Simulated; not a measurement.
# F6CdPd, PBE: a self-consistent calculation at fixed positions

Program: an electronic-structure code (development build), plane waves with its own PAW datasets. The cell is a known structure type with other elements put in, at an estimated volume. It was generated, and needn't be a real material.

## Input

Lengths are in Å, energies in eV and positions fractional. Keys for the starting density, mixing and convergence are left out.

```yaml
crystal:
  lattice:
    - [5.059463, 0.0, 0.0]
    - [-2.529732, 4.381625, 0.0]
    - [-2.529732, 1.460542, 4.81858]
  atoms:
    - { symbol: F, position: [0.248, 0.085, 0.787] }
    - { symbol: F, position: [0.915, 0.376, 0.787] }
    - { symbol: F, position: [0.624, 0.752, 0.787] }
    - { symbol: F, position: [0.752, 0.915, 0.213] }
    - { symbol: F, position: [0.085, 0.624, 0.213] }
    - { symbol: F, position: [0.376, 0.248, 0.213] }
    - { symbol: Cd, position: [0.5, 0.5, 0.5] }
    - { symbol: Pd, position: [0.0, 0.0, 0.0] }
kpoints:
  mp_grid: { grid: [4, 4, 4], shift: [0.0, 0.0, 0.5] }
magnetization:
  spin_polarized: false
scf:
  occupations: { method: fermi_dirac }
  lower_state_search: "off"
hamiltonian:
  pseudopotentials: { kind: paw }
  xc: pbe
basis:
  ecutwfc: 420
```

## Result

- Free energy: -20073.5680 eV per cell, -2509.1960 eV per atom (its zero depends on the PAW datasets)
- Energy extrapolated to zero smearing: -20073.5680 eV per cell
- Valence electrons: 80
- k-points at the start of the run: 12
- Spin: not polarised

Electrons near each atom are the smooth valence density's integral over a sphere (radii in Å: F 0.96, Cd 1.40, Pd 1.40). The spheres may overlap, only waves up to 11 Å⁻¹ are summed, and the values aren't ionic charges.

| Atom | Electrons |
|---|---|
| F 1 | 6.72 |
| F 2 | 6.72 |
| F 3 | 6.72 |
| F 4 | 6.72 |
| F 5 | 6.72 |
| F 6 | 6.72 |
| Cd 7 | 18.68 |
| Pd 8 | 18.42 |

Long-wave Fourier components of the smooth valence density, as its integral over the cell times exp(-iG·r), in electrons:

| h k l | d, Å | Re | Im |
|---|---|---|---|
| 0 0 1 | 4.819 | 6.83 | 0.00 |
| 1 0 0 | 4.193 | -0.09 | 0.00 |
| 1 -1 -1 | 4.193 | -0.09 | 0.00 |
| 0 1 0 | 4.193 | -0.09 | 0.00 |
| 1 -1 0 | 3.747 | 31.0 | 0.00 |
| 0 1 1 | 3.747 | 31.0 | 0.00 |
| 1 0 -1 | 3.747 | 31.0 | 0.00 |
| 0 1 -1 | 2.788 | 21.6 | 0.00 |
| 1 0 1 | 2.788 | 21.6 | 0.00 |
| 1 -1 -2 | 2.788 | 21.6 | 0.00 |
| 2 -1 -1 | 2.530 | 7.37 | 0.00 |
| 1 1 0 | 2.530 | 7.37 | 0.00 |
| 1 -2 -1 | 2.530 | 7.37 | 0.00 |
| 1 0 -2 | 2.413 | -2.64 | 0.00 |

This state isn't known to be the ground state.
